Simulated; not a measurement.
# O4I2Bi2Ba2, r2SCAN with spin-orbit coupling: a self-consistent calculation at fixed positions

Program: an electronic-structure code (development build), plane waves with its own PAW datasets. The cell is strained, with displaced atoms. It was generated, and needn't be a real material.

## Input

Lengths are in Å, energies in eV and positions fractional. Keys for the starting density, mixing and convergence are left out.

```yaml
crystal:
  lattice:
    - [6.083892, -0.003714, 0.002629]
    - [3.046251, -6.996504, -0.015633]
    - [-0.00253, -0.014071, -5.845789]
  atoms:
    - { symbol: O, position: [0.245324, 0.973741, 0.994804] }
    - { symbol: O, position: [0.742823, 0.99837, 0.560177] }
    - { symbol: O, position: [0.749289, 0.04073, 0.992914] }
    - { symbol: O, position: [0.275471, 0.986977, 0.491977] }
    - { symbol: I, position: [0.776262, 0.472462, 0.789675] }
    - { symbol: I, position: [0.258888, 0.485812, 0.28117] }
    - { symbol: Bi, position: [0.100372, 0.831382, 0.776631] }
    - { symbol: Bi, position: [0.886217, 0.172454, 0.250564] }
    - { symbol: Ba, position: [0.377895, 0.197625, 0.764109] }
    - { symbol: Ba, position: [0.601377, 0.796646, 0.241387] }
kpoints:
  mp_grid: { grid: [3, 3, 3], shift: [0.5, 0.0, 0.0] }
magnetization:
  noncollinear: true
  spin_orbit: true
scf:
  occupations: { method: fermi_dirac, width: 0.1376 }
hamiltonian:
  pseudopotentials: { kind: paw_fr }
  xc: r2scan
basis:
  ecutwfc: 500
```

## Result

- Free energy: -53969.5119 eV per cell, -5396.9512 eV per atom (its zero depends on the PAW datasets)
- Energy extrapolated to zero smearing: -53969.5114 eV per cell
- Valence electrons: 108
- k-points at the start of the run: 14
- Spin: spinor wavefunctions, with every site's spin moment under 0.01 μB

Electrons near each atom are the smooth valence density's integral over a sphere (radii in Å: O 0.95, I 1.40, Bi 1.40, Ba 1.40). The spheres may overlap, only waves up to 11 Å⁻¹ are summed, and the values aren't ionic charges.

| Atom | Electrons |
|---|---|
| O 1 | 5.68 |
| O 2 | 5.56 |
| O 3 | 5.64 |
| O 4 | 5.58 |
| I 5 | 15.16 |
| I 6 | 15.15 |
| Bi 7 | 12.67 |
| Bi 8 | 12.57 |
| Ba 9 | 7.47 |
| Ba 10 | 7.41 |

Long-wave Fourier components of the smooth valence density, as the integral over the cell of the density times exp(-iG·r), in electrons:

| h k l | d, Å | Re | Im |
|---|---|---|---|
| 0 1 0 | 6.995 | 9.91 | -4.06 |
| 0 0 1 | 5.846 | 4.06 | 1.98 |
| 1 1 0 | 5.582 | 11.5 | -0.39 |
| 1 0 0 | 5.577 | 8.52 | -0.07 |
| 0 1 1 | 4.496 | -5.88 | 2.85 |
| 0 1 -1 | 4.475 | 6.87 | -2.67 |
| 1 0 -1 | 4.040 | 9.84 | 1.14 |
| 1 1 1 | 4.039 | 12.7 | -4.83 |
| 1 1 -1 | 4.035 | -4.90 | -4.17 |
| 1 0 1 | 4.030 | -4.76 | 8.12 |
| 1 2 0 | 3.703 | 7.35 | -0.18 |
| 1 -1 0 | 3.699 | -5.33 | 0.54 |
| 0 2 0 | 3.497 | 23.8 | 5.99 |
| 1 2 1 | 3.133 | -41.9 | 2.09 |

This state isn't known to be the ground state.
